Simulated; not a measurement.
# Na2Be2H6F, PBE: a self-consistent calculation at fixed positions

Program: an electronic-structure code (development build), plane waves with its own PAW datasets. The cell is a crystal's, with a point defect. It was generated, and needn't be a real material.

## Input

Lengths are in Å, energies in eV and positions fractional. Keys for the starting density, mixing and convergence are left out.

```yaml
crystal:
  lattice:
    - [6.703734, 0.019401, 0.020825]
    - [0.0097, 3.334026, -0.053385]
    - [0.010412, -0.053385, 3.339629]
  atoms:
    - { symbol: Na, position: [0.24963, 0.494164, 0.501227] }
    - { symbol: Na, position: [0.750069, 0.501344, 0.49447] }
    - { symbol: Be, position: [0.998877, 0.988824, 0.989958] }
    - { symbol: Be, position: [0.504093, 0.007465, 0.004795] }
    - { symbol: H, position: [0.999367, 0.001584, 0.49056] }
    - { symbol: H, position: [0.501817, 0.996645, 0.493777] }
    - { symbol: H, position: [0.252683, 0.005152, 0.995207] }
    - { symbol: H, position: [0.750753, 0.006264, 0.003383] }
    - { symbol: H, position: [0.001498, 0.505544, 0.994367] }
    - { symbol: H, position: [0.502466, 0.498994, 0.007025] }
    - { symbol: F, position: [0.183633, 0.044099, 0.121404] }
kpoints:
  mp_grid: { grid: [3, 5, 5], shift: [0.5, 0.0, 0.0] }
magnetization:
  spin_polarized: false
scf:
  occupations: { method: fermi_dirac }
  lower_state_search: "off"
hamiltonian:
  pseudopotentials: { kind: paw }
  xc: pbe
basis:
  ecutwfc: 420
```

## Result

- Free energy: -4050.1740 eV per cell, -368.1976 eV per atom (its zero depends on the PAW datasets)
- Energy extrapolated to zero smearing: -4050.1493 eV per cell
- Valence electrons: 35
- k-points at the start of the run: 38
- Spin: not polarised

Electrons near each atom are the smooth valence density's integral over a sphere (radii in Å: Na 1.40, Be 1.31, H 0.66, F 0.96). The spheres may overlap, only waves up to 11 Å⁻¹ are summed, and the values aren't ionic charges.

| Atom | Electrons |
|---|---|
| Na 1 | 8.70 |
| Na 2 | 8.44 |
| Be 3 | 4.68 |
| Be 4 | 2.25 |
| H 5 | 0.73 |
| H 6 | 0.68 |
| H 7 | 2.84 |
| H 8 | 0.69 |
| H 9 | 0.73 |
| H 10 | 0.68 |
| F 11 | 7.29 |

Long-wave Fourier components of the smooth valence density, as its integral over the cell times exp(-iG·r), in electrons:

| h k l | d, Å | Re | Im |
|---|---|---|---|
| 1 0 0 | 6.704 | 2.62 | -5.79 |
| 2 0 0 | 3.352 | -14.3 | -4.07 |
| 0 0 1 | 3.338 | -6.98 | -4.05 |
| 0 1 0 | 3.333 | -5.62 | -1.70 |
| 1 0 1 | 2.996 | -1.51 | -4.71 |
| 1 1 0 | 2.991 | 0.40 | -4.99 |
| 1 0 -1 | 2.981 | 4.52 | -1.99 |
| 1 -1 0 | 2.977 | 3.61 | -4.03 |
| 0 1 -1 | 2.397 | 15.2 | 2.21 |
| 2 0 1 | 2.373 | 6.64 | -0.15 |
| 2 1 0 | 2.370 | 7.33 | -2.09 |
| 2 0 -1 | 2.358 | 11.4 | -4.77 |
| 2 -1 0 | 2.356 | 9.20 | -4.32 |
| 0 1 1 | 2.322 | 13.1 | -3.66 |

This state isn't known to be the ground state.
